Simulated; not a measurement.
# ClSr, PBE: a self-consistent calculation at fixed positions

Program: an electronic-structure code (development build), plane waves with its own PAW datasets. The system is an isolated atom, molecule or cluster in a periodic box.

## Input

Lengths are in Å, energies in eV and positions fractional. Keys for the starting density, mixing and convergence are left out.

```yaml
crystal:
  lattice:
    - [10.664164, 0.0, 0.0]
    - [0.0, 7.602441, 0.0]
    - [0.0, 0.0, 6.61341]
  atoms:
    - { symbol: Cl, position: [0.666848, 0.988429, 0.522331] }
    - { symbol: Sr, position: [0.533546, 0.727023, 0.65453] }
kpoints:
  mp_grid: { grid: [1, 1, 1], shift: [0.0, 0.0, 0.0] }
magnetization:
  spin_polarized: false
scf:
  occupations: { method: fermi_dirac }
  lower_state_search: "off"
hamiltonian:
  pseudopotentials: { kind: paw }
  xc: pbe
basis:
  ecutwfc: 420
```

## Result

- Free energy: -4625.3375 eV per cell, -2312.6688 eV per atom (its zero depends on the PAW datasets)
- Energy extrapolated to zero smearing: -4625.2682 eV per cell
- Valence electrons: 17
- k-points at the start of the run: 1
- Spin: not polarised

Electrons near each atom are the smooth valence density's integral over a sphere (radii in Å: Cl 1.28, Sr 1.40). The spheres may overlap, only waves up to 11 Å⁻¹ are summed, and the values aren't ionic charges.

| Atom | Electrons |
|---|---|
| Cl 1 | 6.20 |
| Sr 2 | 7.97 |

Long-wave Fourier components of the smooth valence density, as its integral over the cell times exp(-iG·r), in electrons:

| h k l | d, Å | Re | Im |
|---|---|---|---|
| 1 0 0 | 10.664 | -12.1 | 7.86 |
| 0 1 0 | 7.602 | 5.45 | 8.57 |
| 0 0 1 | 6.613 | -10.7 | 7.24 |
| 1 1 0 | 6.190 | -4.02 | -2.41 |
| 1 -1 0 | 6.190 | -0.06 | 12.8 |
| 1 0 1 | 5.620 | 5.00 | -12.3 |
| 1 0 -1 | 5.620 | 9.00 | 0.25 |
| 2 0 0 | 5.332 | 3.69 | -8.01 |
| 0 1 1 | 4.990 | -10.7 | -4.27 |
| 0 1 -1 | 4.990 | 0.58 | -4.32 |
| 1 1 1 | 4.519 | 8.02 | -1.50 |
| 1 1 -1 | 4.519 | -1.37 | 0.09 |
| 1 -1 1 | 4.519 | -4.75 | -6.72 |
| 1 -1 -1 | 4.519 | 6.77 | -9.77 |

This state isn't known to be the ground state.
